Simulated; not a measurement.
# Sr2Fe2O4TlSb, r2SCAN +U: a self-consistent calculation at fixed positions

Program: an electronic-structure code (development build), plane waves with its own PAW datasets. The cell is a stack of two films. It was generated, and needn't be a real material.

## Input

Lengths are in Å, energies in eV and positions fractional. Keys for the starting density, mixing and convergence are left out.

```yaml
crystal:
  lattice:
    - [3.679118, -0.035076, 0.131802]
    - [-0.053096, 5.750248, 0.157743]
    - [0.321408, 0.254116, 8.792532]
  atoms:
    - { symbol: Sr, position: [0.582883, 0.133264, 0.07364] }
    - { symbol: Sr, position: [0.620763, 0.648662, 0.380566] }
    - { symbol: Fe, position: [0.113389, 0.629776, 0.071387], spin: 4.0 }
    - { symbol: Fe, position: [0.141739, 0.138743, 0.380949], spin: -4.0 }
    - { symbol: O, position: [0.112032, 0.899393, 0.226545] }
    - { symbol: O, position: [0.11708, 0.378812, 0.53578] }
    - { symbol: O, position: [0.117911, 0.378283, 0.222696] }
    - { symbol: O, position: [0.123997, 0.881995, 0.527297] }
    - { symbol: Tl, position: [0.120713, 0.189391, 0.810757] }
    - { symbol: Sb, position: [0.620415, 0.68704, 0.815938] }
kpoints:
  mp_grid: { grid: [5, 3, 2], shift: [0.5, 0.5, 0.5] }
magnetization:
  spin_polarized: true
scf:
  occupations: { method: fermi_dirac }
hamiltonian:
  pseudopotentials: { kind: paw }
  xc: r2scan
  hubbard:
    projectors: all-electron-ortho-atomic
    sites: [{ species: Fe, l: d, u_eff: 4.87 }]
basis:
  ecutwfc: 500
```

## Result

- Free energy: -36313.4519 eV per cell, -3631.3452 eV per atom (its zero depends on the PAW datasets)
- Energy extrapolated to zero smearing: -36313.4409 eV per cell
- Valence electrons: 104
- k-points at the start of the run: 15
- Spin: collinear
- Total spin moment of the cell: about 0.9 μB

Electrons near each atom are the smooth valence density's integral over a sphere (radii in Å: Sr 1.40, Fe 1.40, O 0.95, Tl 1.40, Sb 1.40). The spheres may overlap, only waves up to 11 Å⁻¹ are summed, and the values aren't ionic charges. The spin moments are the program's own, from other spheres that don't overlap.

| Atom | Electrons | Spin moment, μB |
|---|---|---|
| Sr 1 | 8.16 | 0.00 |
| Sr 2 | 8.04 | 0.00 |
| Fe 3 | 15.33 | 3.24 |
| Fe 4 | 15.89 | -3.07 |
| O 5 | 5.71 | 0.02 |
| O 6 | 5.53 | 0.23 |
| O 7 | 5.76 | 0.05 |
| O 8 | 5.56 | 0.24 |
| Tl 9 | 11.25 | 0.00 |
| Sb 10 | 12.98 | 0.00 |

Long-wave Fourier components of the smooth valence density, as its integral over the cell times exp(-iG·r), in electrons:

| h k l | d, Å | Re | Im |
|---|---|---|---|
| 0 0 1 | 8.765 | 4.26 | -12.3 |
| 0 1 0 | 5.742 | -0.40 | 1.20 |
| 0 1 1 | 4.935 | -11.3 | 6.04 |
| 0 1 -1 | 4.682 | -5.15 | 11.4 |
| 0 0 2 | 4.382 | -0.76 | 11.5 |
| 1 0 0 | 3.671 | 21.5 | -23.2 |
| 0 1 2 | 3.584 | 3.74 | 10.1 |
| 1 0 1 | 3.478 | -17.6 | -5.87 |
| 0 1 -2 | 3.391 | -8.76 | -5.36 |
| 1 0 -1 | 3.301 | 7.18 | 17.0 |
| 1 -1 0 | 3.124 | 15.7 | 4.79 |
| 1 1 0 | 3.063 | -9.96 | -15.6 |
| 1 1 1 | 2.978 | 7.61 | 17.0 |
| 1 -1 1 | 2.972 | -26.4 | 8.42 |

This state isn't known to be the ground state.
